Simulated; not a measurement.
# I2C6N2H4, a composed functional: a self-consistent calculation at fixed positions

Program: an electronic-structure code (development build), plane waves with its own PAW datasets. The cell is strained, with displaced atoms. It was generated, and needn't be a real material.

## Input

Lengths are in Å, energies in eV and positions fractional. Keys for the starting density, mixing and convergence are left out.

```yaml
crystal:
  lattice:
    - [4.165564, 0.032903, -0.046963]
    - [-0.367829, 7.182934, -0.043983]
    - [-1.391083, -3.1406, 6.845779]
  atoms:
    - { symbol: I, position: [0.844492, 0.291865, 0.68423] }
    - { symbol: I, position: [0.18982, 0.705215, 0.336995] }
    - { symbol: C, position: [0.951623, 0.436582, 0.533244] }
    - { symbol: C, position: [0.023638, 0.556524, 0.446058] }
    - { symbol: "N", position: [0.627768, 0.092437, 0.897671] }
    - { symbol: "N", position: [0.40099, 0.922862, 0.123956] }
    - { symbol: C, position: [0.611767, 0.892204, 0.848698] }
    - { symbol: C, position: [0.397594, 0.112219, 0.165487] }
    - { symbol: H, position: [0.687806, 0.768356, 0.727999] }
    - { symbol: H, position: [0.320439, 0.216747, 0.26975] }
    - { symbol: C, position: [0.510035, 0.809044, 0.964511] }
    - { symbol: C, position: [0.509828, 0.189605, 0.027947] }
    - { symbol: H, position: [0.503069, 0.658213, 0.910278] }
    - { symbol: H, position: [0.528163, 0.345861, 0.072982] }
kpoints:
  mp_grid: { grid: [5, 3, 3], shift: [0.0, 0.5, 0.0] }
magnetization:
  spin_polarized: false
scf:
  occupations: { method: fermi_dirac }
  lower_state_search: "off"
hamiltonian:
  pseudopotentials: { kind: paw }
  xc: { exchange: { pbe: 0.35, rpw86: 0.65 }, correlation: pbe }
basis:
  ecutwfc: 420
```

## Result

- Free energy: -17444.4646 eV per cell, -1246.0332 eV per atom (its zero depends on the PAW datasets)
- Energy extrapolated to zero smearing: -17444.4646 eV per cell
- Valence electrons: 72
- k-points at the start of the run: 23
- Spin: not polarised

Electrons near each atom are the smooth valence density's integral over a sphere (radii in Å: I 1.40, C 1.06, N 1.02, H 0.66). The spheres may overlap, only waves up to 11 Å⁻¹ are summed, and the values aren't ionic charges.

| Atom | Electrons |
|---|---|
| I 1 | 15.21 |
| I 2 | 15.43 |
| C 3 | 4.16 |
| C 4 | 4.36 |
| N 5 | 5.83 |
| N 6 | 5.59 |
| C 7 | 4.92 |
| C 8 | 4.99 |
| H 9 | 0.86 |
| H 10 | 1.04 |
| C 11 | 5.00 |
| C 12 | 5.27 |
| H 13 | 1.02 |
| H 14 | 0.97 |

Long-wave Fourier components of the smooth valence density, as the integral over the cell of the density times exp(-iG·r), in electrons:

| h k l | d, Å | Re | Im |
|---|---|---|---|
| 0 0 1 | 6.809 | -1.71 | 0.08 |
| 0 1 0 | 6.513 | 0.52 | -0.61 |
| 0 1 -1 | 6.191 | -1.03 | -1.57 |
| 1 0 0 | 4.048 | -1.29 | 0.40 |
| 0 1 1 | 3.946 | 34.8 | -1.82 |
| 1 0 -1 | 3.901 | 2.69 | 0.07 |
| 0 1 -2 | 3.733 | 21.1 | 3.15 |
| 1 -1 0 | 3.670 | -36.8 | 2.66 |
| 0 2 -1 | 3.586 | 16.4 | 2.13 |
| 1 1 -1 | 3.523 | -21.0 | 0.82 |
| 0 0 2 | 3.404 | -5.14 | 2.63 |
| 1 -1 1 | 3.268 | -4.30 | 0.63 |
| 0 2 0 | 3.256 | -16.0 | -0.65 |
| 1 1 0 | 3.245 | 1.87 | -1.35 |

This state isn't known to be the ground state.
